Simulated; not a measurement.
# Pt5AsTa, a composed functional +U: a self-consistent calculation at fixed positions

Program: an electronic-structure code (development build), plane waves with its own PAW datasets. The cell is a known structure type with other elements put in, at an estimated volume. It was generated, and needn't be a real material.

## Input

Lengths are in Å, energies in eV and positions fractional. Keys for the starting density, mixing and convergence are left out.

```yaml
crystal:
  lattice:
    - [4.021859, 0.0, 0.0]
    - [0.0, 4.021859, 0.0]
    - [0.0, 0.0, 7.256187]
  atoms:
    - { symbol: Pt, position: [0.0, 0.5, 0.27938] }
    - { symbol: Pt, position: [0.5, 0.0, 0.27938] }
    - { symbol: Pt, position: [0.0, 0.5, 0.72062] }
    - { symbol: Pt, position: [0.5, 0.0, 0.72062] }
    - { symbol: Pt, position: [0.0, 0.0, 0.0] }
    - { symbol: As, position: [0.0, 0.0, 0.5] }
    - { symbol: Ta, position: [0.5, 0.5, 0.0] }
kpoints:
  mp_grid: { grid: [5, 5, 3], shift: [0.5, 0.5, 0.0] }
magnetization:
  spin_polarized: false
scf:
  occupations: { method: fermi_dirac }
  lower_state_search: "off"
hamiltonian:
  pseudopotentials: { kind: paw }
  xc: { exchange: r2scan, correlation: pbesol }
  hubbard:
    projectors: all-electron-ortho-atomic
    sites: [{ species: Ta, l: d, u_eff: 7.16 }]
basis:
  ecutwfc: 500
```

## Result

- Free energy: -77574.0598 eV per cell, -11082.0085 eV per atom (its zero depends on the PAW datasets)
- Energy extrapolated to zero smearing: -77574.0022 eV per cell
- Valence electrons: 118
- k-points at the start of the run: 12
- Spin: not polarised

Electrons near each atom are the smooth valence density's integral over a sphere (radii in Å: Pt 1.40, As 1.40, Ta 1.40). The spheres may overlap, only waves up to 11 Å⁻¹ are summed, and the values aren't ionic charges.

| Atom | Electrons |
|---|---|
| Pt 1 | 17.14 |
| Pt 2 | 17.14 |
| Pt 3 | 17.14 |
| Pt 4 | 17.14 |
| Pt 5 | 17.15 |
| As 6 | 14.50 |
| Ta 7 | 10.95 |

Eigenvalues of the Hubbard occupation matrices (for one spin):

- Ta 7 5d: 0.16 0.20 0.29 0.29 0.82

Long-wave Fourier components of the smooth valence density, as its integral over the cell times exp(-iG·r), in electrons:

| h k l | d, Å | Re | Im |
|---|---|---|---|
| 0 0 1 | 7.256 | 1.89 | 0.00 |
| 0 1 0 | 4.022 | 16.6 | 0.00 |
| 1 0 0 | 4.022 | 16.6 | 0.00 |
| 0 0 2 | 3.628 | -15.5 | 0.00 |
| 0 1 1 | 3.518 | -6.13 | 0.00 |
| 0 1 -1 | 3.518 | -6.13 | 0.00 |
| 1 0 1 | 3.518 | -6.13 | 0.00 |
| 1 0 -1 | 3.518 | -6.13 | 0.00 |
| 1 1 0 | 2.844 | -15.4 | 0.00 |
| 1 -1 0 | 2.844 | -15.4 | 0.00 |
| 0 1 2 | 2.694 | 13.4 | 0.00 |
| 0 1 -2 | 2.694 | 13.4 | 0.00 |
| 1 0 2 | 2.694 | 13.4 | 0.00 |
| 1 0 -2 | 2.694 | 13.4 | 0.00 |

This state isn't known to be the ground state.
